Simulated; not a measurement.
# Yb2Ag2Ge2, a composed functional: a self-consistent calculation at fixed positions

Program: an electronic-structure code (development build), plane waves with its own PAW datasets. The cell is a known structure type with other elements put in, at an estimated volume. It was generated, and needn't be a real material.

## Input

Lengths are in Å, energies in eV and positions fractional. Keys for the starting density, mixing and convergence are left out.

```yaml
crystal:
  lattice:
    - [2.167961, 3.755013, 0.0]
    - [-2.167961, 3.755013, 0.0]
    - [0.0, 0.0, 7.506499]
  atoms:
    - { symbol: Yb, position: [0.0, 0.0, 0.0] }
    - { symbol: Yb, position: [0.0, 0.0, 0.5] }
    - { symbol: Ag, position: [0.3333, 0.3334, 0.25] }
    - { symbol: Ag, position: [0.6666, 0.6667, 0.75] }
    - { symbol: Ge, position: [0.3333, 0.3334, 0.75] }
    - { symbol: Ge, position: [0.6666, 0.6667, 0.25] }
kpoints:
  mp_grid: { grid: [3, 3, 1], shift: [0, 0, 0] }
magnetization:
  spin_polarized: false
scf:
  occupations: { method: fermi_dirac }
hamiltonian:
  pseudopotentials: { kind: paw }
  xc: { exchange: pbe, correlation: pbe, exx: { coeff: 0.423 } }
basis:
  ecutwfc: 420
```

## Result

The hybrid ran on the mesh above. Its free energy and density were then corrected to a 5×5×3 mesh, by adding the change that a PBE run showed between the two meshes.

- Free energy: -51364.6369 eV per cell, -8560.7728 eV per atom (its zero depends on the PAW datasets)
- Valence electrons: 114
- k-points at the start of the run: 4
- Spin: not polarised

Electrons near each atom are the smooth valence density's integral over a sphere (radii in Å: Yb 1.40, Ag 1.40, Ge 1.40). The spheres may overlap, only waves up to 11 Å⁻¹ are summed, and the values aren't ionic charges.

| Atom | Electrons |
|---|---|
| Yb 1 | 22.19 |
| Yb 2 | 22.19 |
| Ag 3 | 18.49 |
| Ag 4 | 18.49 |
| Ge 5 | 13.06 |
| Ge 6 | 13.06 |

Long-wave Fourier components of the smooth valence density, as the integral over the cell of the density times exp(-iG·r), in electrons:

| h k l | d, Å | Re | Im |
|---|---|---|---|
| 0 1 0 | 3.755 | 11.7 | 0.01 |
| 1 0 0 | 3.755 | 11.7 | -0.01 |
| 1 1 0 | 3.755 | 11.7 | 0.00 |
| 0 0 2 | 3.753 | -13.8 | 0.00 |
| 0 1 1 | 3.358 | -5.81 | 0.00 |
| 0 1 -1 | 3.358 | 5.81 | 0.00 |
| 1 0 1 | 3.358 | -5.81 | 0.00 |
| 1 0 -1 | 3.358 | 5.81 | 0.00 |
| 1 1 1 | 3.358 | 5.82 | 0.00 |
| 1 1 -1 | 3.358 | -5.82 | 0.00 |
| 0 1 2 | 2.655 | 51.1 | -0.01 |
| 0 1 -2 | 2.655 | 51.1 | -0.01 |
| 1 0 2 | 2.655 | 51.1 | 0.01 |
| 1 0 -2 | 2.655 | 51.1 | 0.01 |

This state isn't known to be the ground state.
